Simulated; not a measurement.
# Si2LuRu2, LDA: a self-consistent calculation at fixed positions

Program: an electronic-structure code (development build), plane waves with its own PAW datasets. The cell is a known structure type with other elements put in, at an estimated volume. It was generated, and needn't be a real material.

## Input

Lengths are in Å, energies in eV and positions fractional. Keys for the starting density, mixing and convergence are left out.

```yaml
crystal:
  lattice:
    - [0.0, 4.057358, 0.0]
    - [4.057358, 0.0, 0.0]
    - [2.028679, 2.028679, -4.92343]
  atoms:
    - { symbol: Si, position: [0.37, 0.37, 0.26] }
    - { symbol: Si, position: [0.63, 0.63, 0.74] }
    - { symbol: Lu, position: [0.0, 0.0, 0.0] }
    - { symbol: Ru, position: [0.75, 0.25, 0.5] }
    - { symbol: Ru, position: [0.25, 0.75, 0.5] }
kpoints:
  mp_grid: { grid: [5, 5, 4], shift: [0.5, 0.5, 0.0] }
magnetization:
  spin_polarized: false
scf:
  occupations: { method: fermi_dirac }
  lower_state_search: "off"
hamiltonian:
  pseudopotentials: { kind: paw }
  xc: lda
basis:
  ecutwfc: 420
```

## Result

- Free energy: -27231.2111 eV per cell, -5446.2422 eV per atom (its zero depends on the PAW datasets)
- Energy extrapolated to zero smearing: -27231.1694 eV per cell
- Valence electrons: 65
- k-points at the start of the run: 33
- Spin: not polarised

Electrons near each atom are the smooth valence density's integral over a sphere (radii in Å: Si 1.40, Lu 1.40, Ru 1.40). The spheres may overlap, only waves up to 11 Å⁻¹ are summed, and the values aren't ionic charges.

| Atom | Electrons |
|---|---|
| Si 1 | 4.07 |
| Si 2 | 4.07 |
| Lu 3 | 22.82 |
| Ru 4 | 15.57 |
| Ru 5 | 15.57 |

Long-wave Fourier components of the smooth valence density, as its integral over the cell times exp(-iG·r), in electrons:

| h k l | d, Å | Re | Im |
|---|---|---|---|
| 0 0 1 | 4.923 | -5.48 | 0.00 |
| 0 1 0 | 3.751 | 16.8 | 0.00 |
| 0 1 1 | 3.751 | 16.8 | 0.00 |
| 1 0 0 | 3.751 | 16.8 | 0.00 |
| 1 0 1 | 3.751 | 16.8 | 0.00 |
| 1 1 1 | 2.869 | 0.06 | 0.00 |
| 1 -1 0 | 2.869 | 0.06 | 0.00 |
| 0 1 2 | 2.552 | 16.4 | 0.00 |
| 0 1 -1 | 2.552 | 16.4 | 0.00 |
| 1 0 2 | 2.552 | 16.4 | 0.00 |
| 1 0 -1 | 2.552 | 16.4 | 0.00 |
| 1 1 0 | 2.479 | 30.7 | 0.00 |
| 1 1 2 | 2.479 | 30.7 | 0.00 |
| 1 -1 1 | 2.479 | 30.7 | 0.00 |

This state isn't known to be the ground state.
